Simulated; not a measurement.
# ReO6MgSr2, r2SCAN: a self-consistent calculation at fixed positions

Program: an electronic-structure code (development build), plane waves with its own PAW datasets. The cell is strained, with displaced atoms. It was generated, and needn't be a real material.

## Input

Lengths are in Å, energies in eV and positions fractional. Keys for the starting density, mixing and convergence are left out.

```yaml
crystal:
  lattice:
    - [0.013186, 5.605, 0.093602]
    - [5.426622, 0.013186, -0.079076]
    - [2.776137, 2.742529, -4.073645]
  atoms:
    - { symbol: Re, position: [0.979147, 0.991859, 0.039419] }
    - { symbol: O, position: [0.221352, 0.264303, 0.029233] }
    - { symbol: O, position: [0.263946, 0.76054, 0.971991] }
    - { symbol: O, position: [0.718109, 0.757815, 0.022514] }
    - { symbol: O, position: [0.720503, 0.232397, 0.012425] }
    - { symbol: Mg, position: [0.508214, 0.508761, 0.982687] }
    - { symbol: O, position: [0.234857, 0.240967, 0.5213] }
    - { symbol: O, position: [0.742523, 0.739872, 0.480823] }
    - { symbol: Sr, position: [0.741644, 0.256987, 0.491903] }
    - { symbol: Sr, position: [0.262875, 0.786014, 0.495546] }
kpoints:
  mp_grid: { grid: [4, 4, 5], shift: [0.0, 0.0, 0.0] }
magnetization:
  spin_polarized: false
scf:
  occupations: { method: fermi_dirac }
  lower_state_search: "off"
hamiltonian:
  pseudopotentials: { kind: paw }
  xc: r2scan
basis:
  ecutwfc: 500
```

## Result

- Free energy: -23338.7740 eV per cell, -2333.8774 eV per atom (its zero depends on the PAW datasets)
- Energy extrapolated to zero smearing: -23338.6955 eV per cell
- Valence electrons: 81
- k-points at the start of the run: 42
- Spin: not polarised

Electrons near each atom are the smooth valence density's integral over a sphere (radii in Å: Re 1.40, O 0.95, Mg 1.40, Sr 1.40). The spheres may overlap, only waves up to 11 Å⁻¹ are summed, and the values aren't ionic charges.

| Atom | Electrons |
|---|---|
| Re 1 | 14.30 |
| O 2 | 5.75 |
| O 3 | 5.72 |
| O 4 | 5.74 |
| O 5 | 5.78 |
| Mg 6 | 10.35 |
| O 7 | 5.68 |
| O 8 | 5.84 |
| Sr 9 | 8.03 |
| Sr 10 | 8.05 |

Long-wave Fourier components of the smooth valence density, as its integral over the cell times exp(-iG·r), in electrons:

| h k l | d, Å | Re | Im |
|---|---|---|---|
| 1 0 0 | 4.691 | 0.44 | 1.70 |
| 0 1 1 | 4.577 | 1.66 | -2.12 |
| 1 0 1 | 4.548 | 4.32 | -1.51 |
| 0 1 0 | 4.459 | 4.49 | 0.81 |
| 0 0 1 | 4.078 | 15.9 | -3.28 |
| 1 1 1 | 3.908 | 16.1 | 3.61 |
| 1 -1 0 | 3.887 | 15.8 | 1.86 |
| 1 -1 -1 | 2.877 | 13.6 | 6.10 |
| 1 1 0 | 2.825 | 13.8 | -2.26 |
| 1 1 2 | 2.818 | 14.0 | 0.09 |
| 2 0 1 | 2.801 | 14.3 | -1.74 |
| 1 -1 1 | 2.755 | 13.7 | 0.99 |
| 0 2 1 | 2.712 | 13.5 | -0.20 |
| 1 0 -1 | 2.478 | -3.26 | 3.42 |

This state isn't known to be the ground state.
